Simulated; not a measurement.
# F12Cd2Ti2, PBE +U: a self-consistent calculation at fixed positions

Program: an electronic-structure code (development build), plane waves with its own PAW datasets. The cell matches entry 1527894 of the Crystallography Open Database, at 1.028 times its volume per atom.

## Input

Lengths are in Å, energies in eV and positions fractional. Keys for the starting density, mixing and convergence are left out.

```yaml
crystal:
  lattice:
    - [0.0, 3.12368859, 9.54892201]
    - [5.41038287, 0.0, 0.0]
    - [0.0, -3.12368859, 4.77446101]
  atoms:
    - { symbol: F, position: [0.085, 0.3, 0.04] }
    - { symbol: F, position: [0.585, 0.8, 0.04] }
    - { symbol: F, position: [0.2125, 0.8275, 0.785] }
    - { symbol: F, position: [0.7125, 0.3275, 0.785] }
    - { symbol: F, position: [0.4125, 0.3725, 0.385] }
    - { symbol: F, position: [0.9125, 0.8725, 0.385] }
    - { symbol: F, position: [0.415, 0.2, 0.96] }
    - { symbol: F, position: [0.915, 0.7, 0.96] }
    - { symbol: F, position: [0.2875, 0.6725, 0.215] }
    - { symbol: F, position: [0.7875, 0.1725, 0.215] }
    - { symbol: F, position: [0.0875, 0.1275, 0.615] }
    - { symbol: F, position: [0.5875, 0.6275, 0.615] }
    - { symbol: Cd, position: [0.0, 0.0, 0.0] }
    - { symbol: Cd, position: [0.5, 0.5, 0.0] }
    - { symbol: Ti, position: [0.0, 0.5, 0.5] }
    - { symbol: Ti, position: [0.5, 0.0, 0.5] }
kpoints:
  mp_grid: { grid: [3, 4, 4], shift: [0.5, 0.5, 0.5] }
magnetization:
  spin_polarized: true
scf:
  occupations: { method: fermi_dirac }
hamiltonian:
  pseudopotentials: { kind: paw }
  xc: pbe
  hubbard:
    projectors: all-electron-ortho-atomic
    sites: [{ species: Ti, l: d, u: 2.19, j: 0.51 }]
basis:
  ecutwfc: 420
```

## Result

- Free energy: -31198.4712 eV per cell, -1949.9044 eV per atom (its zero depends on the PAW datasets)
- Energy extrapolated to zero smearing: -31198.3660 eV per cell
- Valence electrons: 148
- k-points at the start of the run: 24
- Spin: collinear
- Total spin moment of the cell: about 0.1 μB

Electrons near each atom are the smooth valence density's integral over a sphere (radii in Å: F 0.96, Cd 1.40, Ti 1.40). The spheres may overlap, only waves up to 11 Å⁻¹ are summed, and the values aren't ionic charges. The spin moments are the program's own, from other spheres that don't overlap.

| Atom | Electrons | Spin moment, μB |
|---|---|---|
| F 1 | 6.69 | -0.14 |
| F 2 | 6.69 | -0.14 |
| F 3 | 6.69 | -0.13 |
| F 4 | 6.69 | -0.13 |
| F 5 | 6.69 | -0.15 |
| F 6 | 6.69 | -0.15 |
| F 7 | 6.69 | -0.14 |
| F 8 | 6.69 | -0.14 |
| F 9 | 6.69 | -0.13 |
| F 10 | 6.69 | -0.13 |
| F 11 | 6.69 | -0.15 |
| F 12 | 6.69 | -0.15 |
| Cd 13 | 20.09 | -0.36 |
| Cd 14 | 20.09 | -0.36 |
| Ti 15 | 9.97 | 1.06 |
| Ti 16 | 9.97 | 1.06 |

Long-wave Fourier components of the smooth valence density, as its integral over the cell times exp(-iG·r), in electrons:

| h k l | d, Å | Re | Im |
|---|---|---|---|
| 2 0 1 | 4.774 | 34.1 | 0.00 |
| 0 0 1 | 4.453 | 25.8 | 0.00 |
| 1 1 0 | 4.453 | 25.7 | 0.00 |
| 1 -1 0 | 4.453 | 25.8 | 0.00 |
| 2 0 0 | 3.921 | 48.2 | 0.00 |
| 1 1 1 | 3.921 | 48.2 | 0.00 |
| 1 -1 1 | 3.921 | 48.2 | 0.00 |
| 2 0 2 | 2.845 | 43.0 | 0.00 |
| 3 1 1 | 2.845 | 43.2 | 0.00 |
| 3 -1 1 | 2.845 | 42.9 | 0.00 |
| 1 1 -1 | 2.705 | 9.13 | 0.00 |
| 1 -1 -1 | 2.705 | 9.03 | 0.00 |
| 0 2 0 | 2.705 | 9.12 | 0.00 |
| 4 0 1 | 2.444 | 2.69 | 0.00 |

This state isn't known to be the ground state.
